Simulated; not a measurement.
# F6C2KCr, a composed functional: a self-consistent calculation at fixed positions

Program: an electronic-structure code (development build), plane waves with its own PAW datasets. The cell is a known structure type with other elements put in, at an estimated volume. It was generated, and needn't be a real material.

## Input

Lengths are in Å, energies in eV and positions fractional. Keys for the starting density, mixing and convergence are left out.

```yaml
crystal:
  lattice:
    - [0.0, 3.777986, 3.777986]
    - [3.777986, 0.0, 3.777986]
    - [3.777986, 3.777986, 0.0]
  atoms:
    - { symbol: F, position: [0.78, 0.22, 0.22] }
    - { symbol: F, position: [0.22, 0.78, 0.22] }
    - { symbol: F, position: [0.22, 0.78, 0.78] }
    - { symbol: F, position: [0.78, 0.22, 0.78] }
    - { symbol: F, position: [0.22, 0.22, 0.78] }
    - { symbol: F, position: [0.78, 0.78, 0.22] }
    - { symbol: C, position: [0.25, 0.25, 0.25] }
    - { symbol: C, position: [0.75, 0.75, 0.75] }
    - { symbol: K, position: [0.5, 0.5, 0.5] }
    - { symbol: Cr, position: [0.0, 0.0, 0.0] }
kpoints:
  mp_grid: { grid: [4, 4, 4], shift: [0.0, 0.0, 0.0] }
magnetization:
  spin_polarized: false
scf:
  occupations: { method: fermi_dirac }
  lower_state_search: "off"
hamiltonian:
  pseudopotentials: { kind: paw }
  xc:
    exchange: { pbe: { weight: 1.0, kappa: 1.16, mu: 0.1194 } }
    correlation: lda
basis:
  ecutwfc: 420
```

## Result

- Free energy: -10235.8663 eV per cell, -1023.5866 eV per atom (its zero depends on the PAW datasets)
- Energy extrapolated to zero smearing: -10235.6680 eV per cell
- Valence electrons: 73
- k-points at the start of the run: 8
- Spin: not polarised

Electrons near each atom are the smooth valence density's integral over a sphere (radii in Å: F 0.96, C 1.06, K 1.40, Cr 1.40). The spheres may overlap, only waves up to 11 Å⁻¹ are summed, and the values aren't ionic charges.

| Atom | Electrons |
|---|---|
| F 1 | 6.83 |
| F 2 | 6.83 |
| F 3 | 6.83 |
| F 4 | 6.83 |
| F 5 | 6.83 |
| F 6 | 6.83 |
| C 7 | 2.88 |
| C 8 | 2.88 |
| K 9 | 8.58 |
| Cr 10 | 18.85 |

Long-wave Fourier components of the smooth valence density, as its integral over the cell times exp(-iG·r), in electrons:

| h k l | d, Å | Re | Im |
|---|---|---|---|
| 0 0 1 | 4.362 | 11.4 | 0.00 |
| 0 1 0 | 4.362 | 11.4 | 0.00 |
| 1 0 0 | 4.362 | 11.4 | 0.00 |
| 1 1 1 | 4.362 | 11.4 | 0.00 |
| 0 1 1 | 3.778 | 24.1 | 0.00 |
| 1 0 1 | 3.778 | 24.1 | 0.00 |
| 1 1 0 | 3.778 | 24.1 | 0.00 |
| 0 1 -1 | 2.671 | 7.87 | 0.00 |
| 1 0 -1 | 2.671 | 7.87 | 0.00 |
| 1 1 2 | 2.671 | 7.87 | 0.00 |
| 1 2 1 | 2.671 | 7.87 | 0.00 |
| 1 -1 0 | 2.671 | 7.87 | 0.00 |
| 2 1 1 | 2.671 | 7.87 | 0.00 |
| 0 1 2 | 2.278 | 2.29 | 0.00 |

This state isn't known to be the ground state.
